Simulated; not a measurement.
# Sr2CuO3, a composed functional: a self-consistent calculation at fixed positions

Program: an electronic-structure code (development build), plane waves with its own PAW datasets. The cell matches entry 2002247 of the Crystallography Open Database, at 0.986 times its volume per atom.

## Input

Lengths are in Å, energies in eV and positions fractional. Keys for the starting density, mixing and convergence are left out.

```yaml
crystal:
  lattice:
    - [-6.31328615, 1.94653022, 1.73406386]
    - [6.31328615, -1.94653022, 1.73406386]
    - [6.31328615, 1.94653022, -1.73406386]
  atoms:
    - { symbol: Sr, position: [0.5, 0.3524, 0.8524] }
    - { symbol: Sr, position: [0.5, 0.6476, 0.1476] }
    - { symbol: Cu, position: [0.5, 0.0, 0.5] }
    - { symbol: O, position: [0.5, 0.154, 0.654] }
    - { symbol: O, position: [0.5, 0.846, 0.346] }
    - { symbol: O, position: [0.0, 0.0, 0.0] }
kpoints:
  mp_grid: { grid: [7, 5, 5], shift: [0.5, 0.5, 0.0] }
magnetization:
  spin_polarized: false
scf:
  occupations: { method: fermi_dirac }
  lower_state_search: "off"
hamiltonian:
  pseudopotentials: { kind: paw }
  xc: { exchange: { slater: 0.47, pbe: 0.53 }, correlation: lyp }
basis:
  ecutwfc: 420
```

## Result

- Free energy: -15212.4153 eV per cell, -2535.4026 eV per atom (its zero depends on the PAW datasets)
- Energy extrapolated to zero smearing: -15212.4032 eV per cell
- Valence electrons: 57
- k-points at the start of the run: 88
- Spin: not polarised

Electrons near each atom are the smooth valence density's integral over a sphere (radii in Å: Sr 1.40, Cu 1.40, O 0.95). The spheres may overlap, only waves up to 11 Å⁻¹ are summed, and the values aren't ionic charges.

| Atom | Electrons |
|---|---|
| Sr 1 | 8.17 |
| Sr 2 | 8.17 |
| Cu 3 | 19.19 |
| O 4 | 5.62 |
| O 5 | 5.62 |
| O 6 | 5.67 |

Long-wave Fourier components of the smooth valence density, as its integral over the cell times exp(-iG·r), in electrons:

| h k l | d, Å | Re | Im |
|---|---|---|---|
| 1 -1 -1 | 6.313 | 14.7 | 0.00 |
| 0 0 1 | 3.720 | -9.36 | 0.00 |
| 1 -1 0 | 3.720 | -9.36 | 0.00 |
| 0 1 0 | 3.344 | 19.1 | 0.00 |
| 1 0 -1 | 3.344 | 19.1 | 0.00 |
| 2 -2 -2 | 3.157 | 3.98 | 0.00 |
| 1 -1 -2 | 2.858 | -9.44 | 0.00 |
| 2 -2 -1 | 2.858 | -9.44 | 0.00 |
| 1 -2 -1 | 2.676 | 17.3 | 0.00 |
| 2 -1 -2 | 2.676 | 17.3 | 0.00 |
| 0 1 -1 | 2.590 | -25.2 | 0.00 |
| 1 0 0 | 2.590 | -25.2 | 0.00 |
| 0 1 1 | 2.396 | -4.49 | 0.00 |
| 1 0 -2 | 2.396 | -4.49 | 0.00 |

This state isn't known to be the ground state.
